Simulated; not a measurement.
# Al3Tm2Si2, PBE: a self-consistent calculation at fixed positions

Program: an electronic-structure code (development build), plane waves with its own PAW datasets. The cell matches entry 1535332 of the Crystallography Open Database, at 1.029 times its volume per atom.

## Input

Lengths are in Å, energies in eV and positions fractional. Keys for the starting density, mixing and convergence are left out.

```yaml
crystal:
  lattice:
    - [5.05333758, 2.01600372, 0.0]
    - [5.05333758, -2.01600372, 0.0]
    - [1.19647589, 0.0, -6.48214967]
  atoms:
    - { symbol: Al, position: [0.0, 0.0, 0.0] }
    - { symbol: Tm, position: [0.61933, 0.61933, 0.67687] }
    - { symbol: Tm, position: [0.38067, 0.38067, 0.32313] }
    - { symbol: Al, position: [0.3051, 0.3051, 0.8669] }
    - { symbol: Al, position: [0.6949, 0.6949, 0.1331] }
    - { symbol: Si, position: [0.0943, 0.0943, 0.3613] }
    - { symbol: Si, position: [0.9057, 0.9057, 0.6387] }
kpoints:
  mp_grid: { grid: [5, 5, 3], shift: [0.0, 0.0, 0.5] }
magnetization:
  spin_polarized: true
scf:
  occupations: { method: fermi_dirac, width: 0.0141 }
hamiltonian:
  pseudopotentials: { kind: paw }
  xc: pbe
basis:
  ecutwfc: 420
```

## Result

- Free energy: -28710.3781 eV per cell, -4101.4826 eV per atom (its zero depends on the PAW datasets)
- Energy extrapolated to zero smearing: -28710.3730 eV per cell
- Valence electrons: 63
- k-points at the start of the run: 38 (the crystal's symmetry wasn't imposed)
- Spin: collinear
- Total spin moment of the cell: about 0.0 μB

Electrons near each atom are the smooth valence density's integral over a sphere (radii in Å: Al 1.40, Tm 1.40, Si 1.40). The spheres may overlap, only waves up to 11 Å⁻¹ are summed, and the values aren't ionic charges. The spin moments are the program's own, from other spheres that don't overlap.

| Atom | Electrons | Spin moment, μB |
|---|---|---|
| Al 1 | 2.04 | 0.00 |
| Tm 2 | 20.95 | 1.41 |
| Tm 3 | 20.95 | -1.41 |
| Al 4 | 2.11 | 0.00 |
| Al 5 | 2.11 | 0.00 |
| Si 6 | 3.50 | 0.00 |
| Si 7 | 3.50 | 0.00 |

Long-wave Fourier components of the smooth valence density, as its integral over the cell times exp(-iG·r), in electrons:

| h k l | d, Å | Re | Im |
|---|---|---|---|
| 0 0 1 | 6.482 | -17.4 | 0.00 |
| 1 1 0 | 4.969 | 3.79 | 0.00 |
| 1 1 1 | 4.343 | 26.7 | 0.00 |
| 0 1 0 | 3.736 | -22.5 | 0.00 |
| 1 0 0 | 3.736 | -22.5 | 0.00 |
| 1 1 -1 | 3.638 | -29.7 | 0.00 |
| 0 1 1 | 3.337 | -10.9 | 0.00 |
| 1 0 1 | 3.337 | -10.9 | 0.00 |
| 0 0 2 | 3.241 | -19.8 | 0.00 |
| 0 1 -1 | 3.146 | 29.4 | 0.00 |
| 1 0 -1 | 3.146 | 29.4 | 0.00 |
| 1 1 2 | 2.973 | -24.4 | 0.00 |
| 1 2 0 | 2.560 | 17.9 | 0.00 |
| 2 1 0 | 2.560 | 17.9 | 0.00 |

This state isn't known to be the ground state. An open f shell has many self-consistent states, and a run often ends in a higher one.
